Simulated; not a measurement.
# W2O4, r2SCAN +U with spin-orbit coupling: a self-consistent calculation at fixed positions

Program: an electronic-structure code (development build), plane waves with its own PAW datasets. The cell is a known structure type with other elements put in, at an estimated volume. It was generated, and needn't be a real material.

## Input

Lengths are in Å, energies in eV and positions fractional. Keys for the starting density, mixing and convergence are left out.

```yaml
crystal:
  lattice:
    - [4.80091748, 0.0, 0.0]
    - [0.0, 4.80091748, 0.0]
    - [0.0, 0.0, 3.15589116]
  atoms:
    - { symbol: W, position: [0.0, 0.0, 0.0] }
    - { symbol: W, position: [0.5, 0.5, 0.5] }
    - { symbol: O, position: [0.304, 0.304, 0.0] }
    - { symbol: O, position: [0.696, 0.696, 0.0] }
    - { symbol: O, position: [0.804, 0.196, 0.5] }
    - { symbol: O, position: [0.196, 0.804, 0.5] }
kpoints:
  mp_grid: { grid: [4, 4, 6], shift: [0.0, 0.0, 0.0] }
magnetization:
  noncollinear: true
  spin_orbit: true
scf:
  occupations: { method: fermi_dirac, width: 0.0254 }
hamiltonian:
  pseudopotentials: { kind: paw_fr }
  xc: r2scan
  hubbard:
    projectors: all-electron-ortho-atomic
    sites: [{ species: W, l: d, u_eff: 1.09 }]
basis:
  ecutwfc: 500
```

## Result

- Free energy: -23017.9272 eV per cell, -3836.3212 eV per atom (its zero depends on the PAW datasets)
- Energy extrapolated to zero smearing: -23017.9212 eV per cell
- Valence electrons: 52
- k-points at the start of the run: 24
- Spin: spinor wavefunctions, with every site's spin moment under 0.01 μB

Electrons near each atom are the smooth valence density's integral over a sphere (radii in Å: W 1.40, O 0.95). The spheres may overlap, only waves up to 11 Å⁻¹ are summed, and the values aren't ionic charges.

| Atom | Electrons |
|---|---|
| W 1 | 12.59 |
| W 2 | 12.59 |
| O 3 | 5.79 |
| O 4 | 5.79 |
| O 5 | 5.79 |
| O 6 | 5.79 |

Eigenvalues of the Hubbard occupation matrices (spin and orbital together):

- W 1 5d: 0.27 0.27 0.31 0.31 0.33 0.33 0.50 0.50 0.62 0.62
- W 2 5d: 0.27 0.27 0.31 0.31 0.33 0.33 0.50 0.50 0.62 0.62

Long-wave Fourier components of the smooth valence density, as its integral over the cell times exp(-iG·r), in electrons:

| h k l | d, Å | Re | Im |
|---|---|---|---|
| 1 1 0 | 3.395 | 18.3 | 0.00 |
| 1 -1 0 | 3.395 | 18.3 | 0.00 |
| 0 1 1 | 2.637 | 7.03 | 0.00 |
| 0 1 -1 | 2.637 | 7.03 | 0.00 |
| 1 0 1 | 2.637 | 7.03 | 0.00 |
| 1 0 -1 | 2.637 | 7.03 | 0.00 |
| 0 2 0 | 2.401 | -0.77 | 0.00 |
| 2 0 0 | 2.401 | -0.77 | 0.00 |
| 1 1 1 | 2.311 | -12.8 | 0.00 |
| 1 1 -1 | 2.311 | -12.8 | 0.00 |
| 1 -1 1 | 2.311 | 12.8 | 0.00 |
| 1 -1 -1 | 2.311 | 12.8 | 0.00 |
| 1 2 0 | 2.147 | 8.00 | 0.00 |
| 1 -2 0 | 2.147 | -8.00 | 0.00 |

A later search on this cell and these settings reached a state 182 meV per atom lower, so the state above isn't the ground state.
